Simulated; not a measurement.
# Ce2MnN3, PBE: a self-consistent calculation at fixed positions

Program: an electronic-structure code (development build), plane waves with its own PAW datasets. The cell is strained, with displaced atoms. It was generated, and needn't be a real material.

## Input

Lengths are in Å, energies in eV and positions fractional. Keys for the starting density, mixing and convergence are left out.

```yaml
crystal:
  lattice:
    - [-0.030219, 3.362516, 0.000261]
    - [3.613134, -0.032898, -0.054333]
    - [1.881725, 1.664337, -5.977263]
  atoms:
    - { symbol: Ce, position: [0.371196, 0.326497, 0.281397] }
    - { symbol: Ce, position: [0.603929, 0.691371, 0.707619] }
    - { symbol: Mn, position: [0.029257, 0.954057, 0.000433] }
    - { symbol: "N", position: [0.991443, 0.492662, 0.015657] }
    - { symbol: "N", position: [0.175579, 0.237732, 0.670201] }
    - { symbol: "N", position: [0.820127, 0.799642, 0.353451] }
kpoints:
  mp_grid: { grid: [6, 5, 3], shift: [0.5, 0.5, 0.0] }
magnetization:
  spin_polarized: false
scf:
  occupations: { method: fermi_dirac }
  lower_state_search: "off"
hamiltonian:
  pseudopotentials: { kind: paw }
  xc: pbe
basis:
  ecutwfc: 420
```

## Result

- Free energy: -18207.4250 eV per cell, -3034.5708 eV per atom (its zero depends on the PAW datasets)
- Energy extrapolated to zero smearing: -18207.3453 eV per cell
- Valence electrons: 54
- k-points at the start of the run: 45
- Spin: not polarised

Electrons near each atom are the smooth valence density's integral over a sphere (radii in Å: Ce 1.40, Mn 1.40, N 1.02). The spheres may overlap, only waves up to 11 Å⁻¹ are summed, and the values aren't ionic charges.

| Atom | Electrons |
|---|---|
| Ce 1 | 9.70 |
| Ce 2 | 9.79 |
| Mn 3 | 16.06 |
| N 4 | 5.29 |
| N 5 | 4.93 |
| N 6 | 4.94 |

Long-wave Fourier components of the smooth valence density, as its integral over the cell times exp(-iG·r), in electrons:

| h k l | d, Å | Re | Im |
|---|---|---|---|
| 0 0 1 | 5.948 | 8.82 | -0.26 |
| 0 1 1 | 3.485 | 3.37 | 2.57 |
| 0 1 0 | 3.427 | 3.83 | 3.16 |
| 1 0 1 | 3.236 | 13.0 | -3.00 |
| 1 0 0 | 3.235 | 9.64 | -2.36 |
| 0 0 2 | 2.974 | 2.93 | -0.88 |
| 0 1 2 | 2.711 | 6.14 | 4.98 |
| 0 1 -1 | 2.631 | 7.41 | 1.96 |
| 1 0 2 | 2.565 | 12.5 | -0.42 |
| 1 0 -1 | 2.564 | 11.6 | -1.52 |
| 1 -1 0 | 2.483 | 16.3 | -2.68 |
| 1 1 1 | 2.439 | 17.2 | 0.31 |
| 1 -1 -1 | 2.309 | 4.22 | -4.42 |
| 1 -1 1 | 2.275 | -1.77 | -4.33 |

This state isn't known to be the ground state.
